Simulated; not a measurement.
# F6Ru2In2, PBE: a self-consistent calculation at fixed positions

Program: an electronic-structure code (development build), plane waves with its own PAW datasets. The cell is a known structure type with other elements put in, then strained and with its atoms displaced. It was generated, and needn't be a real material.

## Input

Lengths are in Å, energies in eV and positions fractional. Keys for the starting density, mixing and convergence are left out.

```yaml
crystal:
  lattice:
    - [1.695282, 2.862788, 0.125964]
    - [-1.643302, 2.832777, 0.071062]
    - [0.19969, 0.413739, 12.42426]
  atoms:
    - { symbol: F, position: [0.293142, 0.330004, 0.095535] }
    - { symbol: F, position: [0.65517, 0.677413, 0.584332] }
    - { symbol: F, position: [0.358983, 0.33932, 0.407512] }
    - { symbol: F, position: [0.655304, 0.640235, 0.909593] }
    - { symbol: F, position: [0.978315, 0.996291, 0.247302] }
    - { symbol: F, position: [0.04382, 0.001274, 0.745782] }
    - { symbol: Ru, position: [0.410066, 0.352836, 0.26106] }
    - { symbol: Ru, position: [0.620686, 0.638731, 0.743329] }
    - { symbol: In, position: [0.076647, 0.016268, 0.982308] }
    - { symbol: In, position: [0.028577, 0.03091, 0.516537] }
kpoints:
  mp_grid: { grid: [6, 6, 2], shift: [0.0, 0.0, 0.5] }
magnetization:
  spin_polarized: false
scf:
  occupations: { method: fermi_dirac }
  lower_state_search: "off"
hamiltonian:
  pseudopotentials: { kind: paw }
  xc: pbe
basis:
  ecutwfc: 420
```

## Result

- Free energy: -27786.2385 eV per cell, -2778.6238 eV per atom (its zero depends on the PAW datasets)
- Energy extrapolated to zero smearing: -27786.1228 eV per cell
- Valence electrons: 100
- k-points at the start of the run: 36
- Spin: not polarised

Electrons near each atom are the smooth valence density's integral over a sphere (radii in Å: F 0.96, Ru 1.40, In 1.40). The spheres may overlap, only waves up to 11 Å⁻¹ are summed, and the values aren't ionic charges.

| Atom | Electrons |
|---|---|
| F 1 | 6.74 |
| F 2 | 6.88 |
| F 3 | 6.85 |
| F 4 | 6.87 |
| F 5 | 7.05 |
| F 6 | 7.05 |
| Ru 7 | 16.53 |
| Ru 8 | 16.34 |
| In 9 | 11.90 |
| In 10 | 11.79 |

Long-wave Fourier components of the smooth valence density, as its integral over the cell times exp(-iG·r), in electrons:

| h k l | d, Å | Re | Im |
|---|---|---|---|
| 0 0 1 | 12.398 | -1.99 | 2.20 |
| 0 0 2 | 6.199 | -8.31 | 0.45 |
| 0 0 3 | 4.133 | 3.07 | 5.85 |
| 0 0 4 | 3.099 | 30.3 | -0.11 |
| 1 0 0 | 2.899 | -1.68 | -4.38 |
| 1 0 1 | 2.862 | -16.6 | -0.84 |
| 0 1 0 | 2.857 | 2.13 | -2.65 |
| 1 1 0 | 2.843 | 13.5 | -8.06 |
| 1 1 1 | 2.812 | 29.1 | -2.01 |
| 0 1 1 | 2.788 | -23.1 | 1.22 |
| 1 0 -1 | 2.785 | 19.7 | -4.57 |
| 0 1 -1 | 2.780 | 23.2 | -0.96 |
| 1 1 -1 | 2.731 | -31.3 | -3.72 |
| 1 0 2 | 2.690 | 12.6 | -7.22 |

This state isn't known to be the ground state.
